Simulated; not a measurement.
# Pd5ZnSe, PBE: a self-consistent calculation at fixed positions

Program: an electronic-structure code (development build), plane waves with its own PAW datasets. The cell is strained, with displaced atoms. It was generated, and needn't be a real material.

## Input

Lengths are in Å, energies in eV and positions fractional. Keys for the starting density, mixing and convergence are left out.

```yaml
crystal:
  lattice:
    - [3.925877, -0.041686, -0.015349]
    - [-0.041686, 3.931526, 0.06805]
    - [-0.026959, 0.11952, 7.191746]
  atoms:
    - { symbol: Pd, position: [0.551841, 0.995713, 0.761389], spin: 1, spin_axis: [0.99994, -0.01062, -0.00391] }
    - { symbol: Pd, position: [0.991486, 0.543529, 0.667477], spin: 1, spin_axis: [0.99994, -0.01062, -0.00391] }
    - { symbol: Pd, position: [0.51845, 0.920899, 0.345246], spin: 1, spin_axis: [0.99994, -0.01062, -0.00391] }
    - { symbol: Pd, position: [0.929339, 0.472094, 0.307467], spin: 1, spin_axis: [0.99994, -0.01062, -0.00391] }
    - { symbol: Pd, position: [0.986249, 0.955965, 0.009359], spin: 1, spin_axis: [0.99994, -0.01062, -0.00391] }
    - { symbol: Zn, position: [0.4829, 0.51836, 0.000121] }
    - { symbol: Se, position: [0.051335, 0.009447, 0.516407] }
kpoints:
  mp_grid: { grid: [5, 5, 3], shift: [0.5, 0.5, 0.5] }
magnetization:
  noncollinear: true
  spin_orbit: false
scf:
  occupations: { method: fermi_dirac }
hamiltonian:
  pseudopotentials: { kind: paw }
  xc: pbe
basis:
  ecutwfc: 420
```

## Result

The moments were held by a constraint that the input above leaves out: spin_locking {"lock_directions": true}.

- Free energy: -43651.8712 eV per cell, -6235.9816 eV per atom (its zero depends on the PAW datasets)
- Energy extrapolated to zero smearing: -43651.8304 eV per cell
- Valence electrons: 118
- k-points at the start of the run: 38
- Spin: spinor wavefunctions, with every site's spin moment under 0.01 μB

Electrons near each atom are the smooth valence density's integral over a sphere (radii in Å: Pd 1.40, Zn 1.40, Se 1.40). The spheres may overlap, only waves up to 11 Å⁻¹ are summed, and the values aren't ionic charges.

| Atom | Electrons |
|---|---|
| Pd 1 | 17.49 |
| Pd 2 | 17.73 |
| Pd 3 | 17.57 |
| Pd 4 | 17.52 |
| Pd 5 | 17.28 |
| Zn 6 | 11.23 |
| Se 7 | 16.06 |

Long-wave Fourier components of the smooth valence density, as its integral over the cell times exp(-iG·r), in electrons:

| h k l | d, Å | Re | Im |
|---|---|---|---|
| 0 0 1 | 7.189 | -9.15 | 2.26 |
| 0 1 0 | 3.929 | 15.2 | 12.5 |
| 1 0 0 | 3.925 | 15.5 | 8.93 |
| 0 0 2 | 3.594 | -0.39 | 7.52 |
| 0 1 1 | 3.498 | -3.20 | 6.02 |
| 1 0 -1 | 3.455 | -13.5 | 1.96 |
| 1 0 1 | 3.435 | -9.19 | 0.06 |
| 0 1 -1 | 3.400 | -2.86 | -4.13 |
| 1 -1 0 | 2.807 | -11.7 | 0.67 |
| 1 1 0 | 2.748 | -12.2 | -4.74 |
| 0 1 2 | 2.698 | 10.4 | 9.91 |
| 1 0 -2 | 2.660 | 17.7 | 6.60 |
| 1 0 2 | 2.641 | 8.36 | -27.3 |
| 1 -1 -1 | 2.641 | 19.0 | 3.34 |
